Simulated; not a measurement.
# YbMn2Sb2, PBE: a self-consistent calculation at fixed positions

Program: an electronic-structure code (development build), plane waves with its own PAW datasets. The cell matches entry 1525187 of the Crystallography Open Database, at 0.995 times its volume per atom.

## Input

Lengths are in Å, energies in eV and positions fractional. Keys for the starting density, mixing and convergence are left out.

```yaml
crystal:
  lattice:
    - [4.515074, 0.0, 0.0]
    - [-2.257537, 3.910172, 0.0]
    - [0.0, 0.0, 7.427607]
  atoms:
    - { symbol: Yb, position: [0.0, 0.0, 0.0] }
    - { symbol: Mn, position: [0.3333, 0.6667, 0.62] }
    - { symbol: Mn, position: [0.6667, 0.3333, 0.38] }
    - { symbol: Sb, position: [0.3333, 0.6667, 0.26] }
    - { symbol: Sb, position: [0.6667, 0.3333, 0.74] }
kpoints:
  mp_grid: { grid: [5, 5, 3], shift: [0.0, 0.0, 0.0] }
magnetization:
  spin_polarized: false
scf:
  occupations: { method: fermi_dirac }
  lower_state_search: "off"
hamiltonian:
  pseudopotentials: { kind: paw }
  xc: pbe
basis:
  ecutwfc: 420
```

## Result

- Free energy: -34560.2277 eV per cell, -6912.0455 eV per atom (its zero depends on the PAW datasets)
- Energy extrapolated to zero smearing: -34560.0050 eV per cell
- Valence electrons: 84
- k-points at the start of the run: 24
- Spin: not polarised

Electrons near each atom are the smooth valence density's integral over a sphere (radii in Å: Yb 1.40, Mn 1.40, Sb 1.40). The spheres may overlap, only waves up to 11 Å⁻¹ are summed, and the values aren't ionic charges.

| Atom | Electrons |
|---|---|
| Yb 1 | 21.94 |
| Mn 2 | 14.16 |
| Mn 3 | 14.16 |
| Sb 4 | 13.21 |
| Sb 5 | 13.21 |

Long-wave Fourier components of the smooth valence density, as its integral over the cell times exp(-iG·r), in electrons:

| h k l | d, Å | Re | Im |
|---|---|---|---|
| 0 1 0 | 3.910 | -3.91 | 0.00 |
| 1 0 0 | 3.910 | -3.91 | 0.00 |
| 1 -1 0 | 3.910 | -3.94 | 0.00 |
| 0 0 2 | 3.714 | -0.84 | 0.00 |
| 0 1 1 | 3.460 | 30.2 | 0.00 |
| 0 1 -1 | 3.460 | 22.7 | 0.00 |
| 1 0 1 | 3.460 | 22.7 | 0.00 |
| 1 0 -1 | 3.460 | 30.2 | 0.00 |
| 1 -1 1 | 3.460 | 30.2 | 0.00 |
| 1 -1 -1 | 3.460 | 22.7 | 0.00 |
| 0 1 2 | 2.693 | 37.7 | 0.00 |
| 0 1 -2 | 2.693 | 7.88 | 0.00 |
| 1 0 2 | 2.693 | 7.88 | 0.00 |
| 1 0 -2 | 2.693 | 37.7 | 0.00 |

This state isn't known to be the ground state.
